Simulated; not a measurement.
# Se4Tb2Rb2, r2SCAN +U: a self-consistent calculation at fixed positions

Program: an electronic-structure code (development build), plane waves with its own PAW datasets. The cell is strained, with displaced atoms. It was generated, and needn't be a real material.

## Input

Lengths are in Å, energies in eV and positions fractional. Keys for the starting density, mixing and convergence are left out.

```yaml
crystal:
  lattice:
    - [6.286246, 3.681561, -0.007105]
    - [-2.086706, 3.666476, -0.007898]
    - [2.096155, 1.210591, 7.706628]
  atoms:
    - { symbol: Se, position: [0.265701, 0.519275, 0.699219] }
    - { symbol: Se, position: [0.771245, 0.993327, 0.6939] }
    - { symbol: Se, position: [0.235102, 0.992982, 0.296231] }
    - { symbol: Se, position: [0.739211, 0.495832, 0.302955] }
    - { symbol: Tb, position: [0.007988, 0.494265, 0.500632] }
    - { symbol: Tb, position: [0.499775, 0.016358, 0.502577] }
    - { symbol: Rb, position: [0.99068, 0.995587, 0.010684] }
    - { symbol: Rb, position: [0.500819, 0.51038, 0.004725] }
kpoints:
  mp_grid: { grid: [3, 4, 3], shift: [0.0, 0.5, 0.0] }
magnetization:
  spin_polarized: true
scf:
  occupations: { method: fermi_dirac, width: 0.0309 }
hamiltonian:
  pseudopotentials: { kind: paw }
  xc: r2scan
  hubbard:
    projectors: all-electron-ortho-atomic
    sites: [{ species: Tb, l: f, u_eff: 3.98 }]
basis:
  ecutwfc: 500
```

## Result

- Free energy: -48398.0432 eV per cell, -6049.7554 eV per atom (its zero depends on the PAW datasets)
- Energy extrapolated to zero smearing: -48398.0432 eV per cell
- Valence electrons: 120
- k-points at the start of the run: 18
- Spin: collinear
- Total spin moment of the cell: about 0.0 μB

Electrons near each atom are the smooth valence density's integral over a sphere (radii in Å: Se 1.40, Tb 1.40, Rb 1.40). The spheres may overlap, only waves up to 11 Å⁻¹ are summed, and the values aren't ionic charges. The spin moments are the program's own, from other spheres that don't overlap.

| Atom | Electrons | Spin moment, μB |
|---|---|---|
| Se 1 | 15.18 | -0.01 |
| Se 2 | 15.18 | 0.01 |
| Se 3 | 15.18 | 0.01 |
| Se 4 | 15.18 | -0.01 |
| Tb 5 | 16.61 | -6.01 |
| Tb 6 | 16.59 | 6.02 |
| Rb 7 | 7.48 | 0.00 |
| Rb 8 | 7.48 | 0.00 |

Long-wave Fourier components of the smooth valence density, as its integral over the cell times exp(-iG·r), in electrons:

| h k l | d, Å | Re | Im |
|---|---|---|---|
| 0 0 1 | 7.709 | -38.1 | -0.64 |
| 1 0 0 | 6.952 | 0.87 | -0.40 |
| 1 0 1 | 6.158 | -0.22 | -0.12 |
| 1 0 -1 | 4.533 | -0.35 | 0.51 |
| 0 1 0 | 4.218 | 0.01 | 0.95 |
| 1 0 2 | 3.901 | -0.87 | 0.50 |
| 0 0 2 | 3.854 | -2.61 | -2.56 |
| 0 1 -1 | 3.706 | 1.81 | 1.86 |
| 0 1 1 | 3.695 | -1.50 | 1.36 |
| 1 1 0 | 3.627 | -8.97 | 1.40 |
| 2 0 1 | 3.597 | -9.35 | 1.41 |
| 1 -1 0 | 3.586 | -12.5 | 0.06 |
| 1 1 1 | 3.494 | -11.9 | -1.75 |
| 2 0 0 | 3.476 | -11.9 | 0.95 |

This state isn't known to be the ground state. An open f shell has many self-consistent states, and a run often ends in a higher one.
